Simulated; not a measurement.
# RbO8AuSe2, PBE: a self-consistent calculation at fixed positions

Program: an electronic-structure code (development build), plane waves with its own PAW datasets. The cell is disordered. It was generated, and needn't be a real material.

## Input

Lengths are in Å, energies in eV and positions fractional. Keys for the starting density, mixing and convergence are left out.

```yaml
crystal:
  lattice:
    - [6.156625, -0.053847, 1.02584]
    - [0.265558, 5.314689, -2.324853]
    - [1.72123, 0.236882, 6.279017]
  atoms:
    - { symbol: Rb, position: [0.37786, 0.548693, 0.389395] }
    - { symbol: O, position: [0.828643, 0.586725, 0.961479] }
    - { symbol: O, position: [0.700582, 0.497575, 0.714589] }
    - { symbol: Au, position: [0.188232, 0.700194, 0.012202] }
    - { symbol: O, position: [0.172103, 0.221201, 0.797131] }
    - { symbol: O, position: [0.814021, 0.236968, 0.918487] }
    - { symbol: O, position: [0.003951, 0.936034, 0.861302] }
    - { symbol: O, position: [0.066589, 0.134782, 0.300668] }
    - { symbol: Se, position: [0.828118, 0.925421, 0.559937] }
    - { symbol: Se, position: [0.584622, 0.935499, 0.0442] }
    - { symbol: O, position: [0.915533, 0.460171, 0.238219] }
    - { symbol: O, position: [0.405095, 0.99461, 0.802829] }
kpoints:
  mp_grid: { grid: [3, 4, 3], shift: [0.0, 0.5, 0.0] }
magnetization:
  spin_polarized: false
scf:
  occupations: { method: fermi_dirac }
  lower_state_search: "off"
hamiltonian:
  pseudopotentials: { kind: paw }
  xc: pbe
basis:
  ecutwfc: 420
```

## Result

- Free energy: -31862.6757 eV per cell, -2655.2230 eV per atom (its zero depends on the PAW datasets)
- Energy extrapolated to zero smearing: -31862.5031 eV per cell
- Valence electrons: 108
- k-points at the start of the run: 18
- Spin: not polarised

Electrons near each atom are the smooth valence density's integral over a sphere (radii in Å: Rb 1.40, O 0.95, Au 1.40, Se 1.40). The spheres may overlap, only waves up to 11 Å⁻¹ are summed, and the values aren't ionic charges.

| Atom | Electrons |
|---|---|
| Rb 1 | 7.45 |
| O 2 | 5.24 |
| O 3 | 5.20 |
| Au 4 | 17.46 |
| O 5 | 5.17 |
| O 6 | 5.23 |
| O 7 | 5.26 |
| O 8 | 5.23 |
| Se 9 | 14.35 |
| Se 10 | 14.52 |
| O 11 | 5.20 |
| O 12 | 5.26 |

Long-wave Fourier components of the smooth valence density, as its integral over the cell times exp(-iG·r), in electrons:

| h k l | d, Å | Re | Im |
|---|---|---|---|
| 1 0 0 | 5.618 | 12.1 | 7.00 |
| 0 0 1 | 5.515 | 25.6 | 8.85 |
| 0 1 0 | 5.411 | 13.6 | 17.7 |
| 1 0 1 | 5.236 | -8.48 | -8.44 |
| 0 1 -1 | 4.835 | -0.15 | 1.15 |
| 1 -1 1 | 4.258 | -24.9 | 2.84 |
| 1 1 0 | 4.186 | 0.58 | 4.31 |
| 1 -1 0 | 3.661 | -6.21 | 10.3 |
| 1 1 1 | 3.408 | -5.05 | -4.04 |
| 0 1 1 | 3.310 | 2.10 | 18.3 |
| 1 0 -1 | 3.285 | 3.50 | -7.93 |
| 1 1 -1 | 3.266 | -5.18 | -5.10 |
| 1 -1 2 | 3.140 | -8.97 | 18.2 |
| 2 0 1 | 3.109 | -3.46 | -32.0 |

This state isn't known to be the ground state.
